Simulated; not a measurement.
# Rb3Be2F8, a composed functional: a self-consistent calculation at fixed positions

Program: an electronic-structure code (development build), plane waves with its own PAW datasets. The cell is a crystal's, with a point defect. It was generated, and needn't be a real material.

## Input

Lengths are in Å, energies in eV and positions fractional. Keys for the starting density, mixing and convergence are left out.

```yaml
crystal:
  lattice:
    - [5.644116, 0.126099, 0.013606]
    - [-2.712853, 4.861064, -0.00458]
    - [0.01771, 0.003341, 7.233609]
  atoms:
    - { symbol: Rb, position: [0.040325, 0.048332, 0.517581] }
    - { symbol: Rb, position: [0.318714, 0.624412, 0.162805] }
    - { symbol: Rb, position: [0.640464, 0.278847, 0.888659] }
    - { symbol: Be, position: [0.348027, 0.689556, 0.749953] }
    - { symbol: Be, position: [0.664708, 0.312782, 0.262353] }
    - { symbol: F, position: [0.344798, 0.64975, 0.554422] }
    - { symbol: F, position: [0.689075, 0.336839, 0.444993] }
    - { symbol: F, position: [0.200206, 0.841207, 0.820667] }
    - { symbol: F, position: [0.176362, 0.379739, 0.843459] }
    - { symbol: F, position: [0.610986, 0.789831, 0.830492] }
    - { symbol: F, position: [0.835006, 0.173283, 0.17945] }
    - { symbol: F, position: [0.37901, 0.181965, 0.181322] }
    - { symbol: F, position: [0.797487, 0.616354, 0.173879] }
kpoints:
  mp_grid: { grid: [4, 4, 3], shift: [0.5, 0.0, 0.0] }
magnetization:
  spin_polarized: false
scf:
  occupations: { method: fermi_dirac }
  lower_state_search: "off"
hamiltonian:
  pseudopotentials: { kind: paw }
  xc: { exchange: r2scan, correlation: pbe }
basis:
  ecutwfc: 500
```

## Result

- Free energy: -16512.0552 eV per cell, -1270.1581 eV per atom (its zero depends on the PAW datasets)
- Energy extrapolated to zero smearing: -16511.8895 eV per cell
- Valence electrons: 87
- k-points at the start of the run: 24
- Spin: not polarised

Electrons near each atom are the smooth valence density's integral over a sphere (radii in Å: Rb 1.40, Be 1.31, F 0.96). The spheres may overlap, only waves up to 11 Å⁻¹ are summed, and the values aren't ionic charges.

| Atom | Electrons |
|---|---|
| Rb 1 | 7.46 |
| Rb 2 | 7.52 |
| Rb 3 | 7.56 |
| Be 4 | 6.90 |
| Be 5 | 6.87 |
| F 6 | 6.81 |
| F 7 | 6.85 |
| F 8 | 6.78 |
| F 9 | 6.71 |
| F 10 | 6.81 |
| F 11 | 6.75 |
| F 12 | 6.80 |
| F 13 | 6.72 |

Long-wave Fourier components of the smooth valence density, as its integral over the cell times exp(-iG·r), in electrons:

| h k l | d, Å | Re | Im |
|---|---|---|---|
| 0 0 1 | 7.234 | 8.30 | -1.39 |
| 1 0 0 | 4.990 | -7.41 | -2.30 |
| 0 1 0 | 4.920 | -6.32 | -4.05 |
| 1 -1 0 | 4.802 | -5.18 | 2.90 |
| 1 0 1 | 4.116 | 7.16 | 0.36 |
| 1 0 -1 | 4.098 | -14.3 | 1.67 |
| 0 1 1 | 4.070 | -12.6 | 2.85 |
| 0 1 -1 | 4.067 | 9.03 | -3.23 |
| 1 -1 1 | 4.008 | -11.3 | -0.84 |
| 1 -1 -1 | 3.994 | 6.31 | -0.07 |
| 0 0 2 | 3.617 | -9.00 | 0.70 |
| 1 0 2 | 2.935 | -1.39 | -0.36 |
| 1 0 -2 | 2.922 | 3.06 | 3.16 |
| 0 1 2 | 2.915 | 1.74 | -2.80 |

This state isn't known to be the ground state.
